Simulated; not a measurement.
# F6KYCs2, PBE: a self-consistent calculation at fixed positions

Program: an electronic-structure code (development build), plane waves with its own PAW datasets. The cell is strained, with displaced atoms. It was generated, and needn't be a real material.

## Input

Lengths are in Å, energies in eV and positions fractional. Keys for the starting density, mixing and convergence are left out.

```yaml
crystal:
  lattice:
    - [0.11179, 4.663917, 4.739353]
    - [4.839119, 0.019817, 4.831326]
    - [4.85934, 4.77611, -0.000403]
  atoms:
    - { symbol: F, position: [0.777795, 0.219873, 0.238518] }
    - { symbol: F, position: [0.236129, 0.782507, 0.213229] }
    - { symbol: F, position: [0.208162, 0.793244, 0.778201] }
    - { symbol: F, position: [0.781011, 0.232958, 0.776037] }
    - { symbol: F, position: [0.223359, 0.223899, 0.771881] }
    - { symbol: F, position: [0.779872, 0.756735, 0.215049] }
    - { symbol: K, position: [0.484895, 0.500111, 0.50785] }
    - { symbol: "Y", position: [0.017726, 0.99827, 0.976715] }
    - { symbol: Cs, position: [0.248887, 0.239837, 0.269575] }
    - { symbol: Cs, position: [0.733979, 0.754001, 0.755894] }
kpoints:
  mp_grid: { grid: [4, 3, 3], shift: [0.0, 0.5, 0.5] }
magnetization:
  spin_polarized: false
scf:
  occupations: { method: fermi_dirac }
  lower_state_search: "off"
hamiltonian:
  pseudopotentials: { kind: paw }
  xc: pbe
basis:
  ecutwfc: 420
```

## Result

- Free energy: -21594.2786 eV per cell, -2159.4279 eV per atom (its zero depends on the PAW datasets)
- Energy extrapolated to zero smearing: -21594.2786 eV per cell
- Valence electrons: 80
- k-points at the start of the run: 19
- Spin: not polarised

Electrons near each atom are the smooth valence density's integral over a sphere (radii in Å: F 0.96, K 1.40, Y 1.40, Cs 1.40). The spheres may overlap, only waves up to 11 Å⁻¹ are summed, and the values aren't ionic charges.

| Atom | Electrons |
|---|---|
| F 1 | 6.69 |
| F 2 | 6.72 |
| F 3 | 6.77 |
| F 4 | 6.73 |
| F 5 | 6.73 |
| F 6 | 6.69 |
| K 7 | 7.87 |
| Y 8 | 9.41 |
| Cs 9 | 6.68 |
| Cs 10 | 6.68 |

Long-wave Fourier components of the smooth valence density, as its integral over the cell times exp(-iG·r), in electrons:

| h k l | d, Å | Re | Im |
|---|---|---|---|
| 0 0 1 | 5.551 | 7.07 | 1.56 |
| 1 1 1 | 5.548 | 7.17 | -0.14 |
| 0 1 0 | 5.518 | 8.06 | -0.06 |
| 1 0 0 | 5.378 | 7.51 | -1.50 |
| 0 1 1 | 4.791 | 17.2 | 3.81 |
| 1 1 0 | 4.784 | 16.9 | -2.89 |
| 1 0 1 | 4.708 | 17.2 | 1.40 |
| 1 2 1 | 3.419 | 8.52 | -1.48 |
| 1 1 2 | 3.406 | 8.35 | 3.58 |
| 0 1 -1 | 3.389 | 8.30 | 1.04 |
| 1 0 -1 | 3.353 | 8.21 | -1.25 |
| 2 1 1 | 3.323 | 7.99 | 1.10 |
| 1 -1 0 | 3.312 | 8.46 | -1.61 |
| 1 2 2 | 2.917 | -2.57 | 1.71 |

This state isn't known to be the ground state.
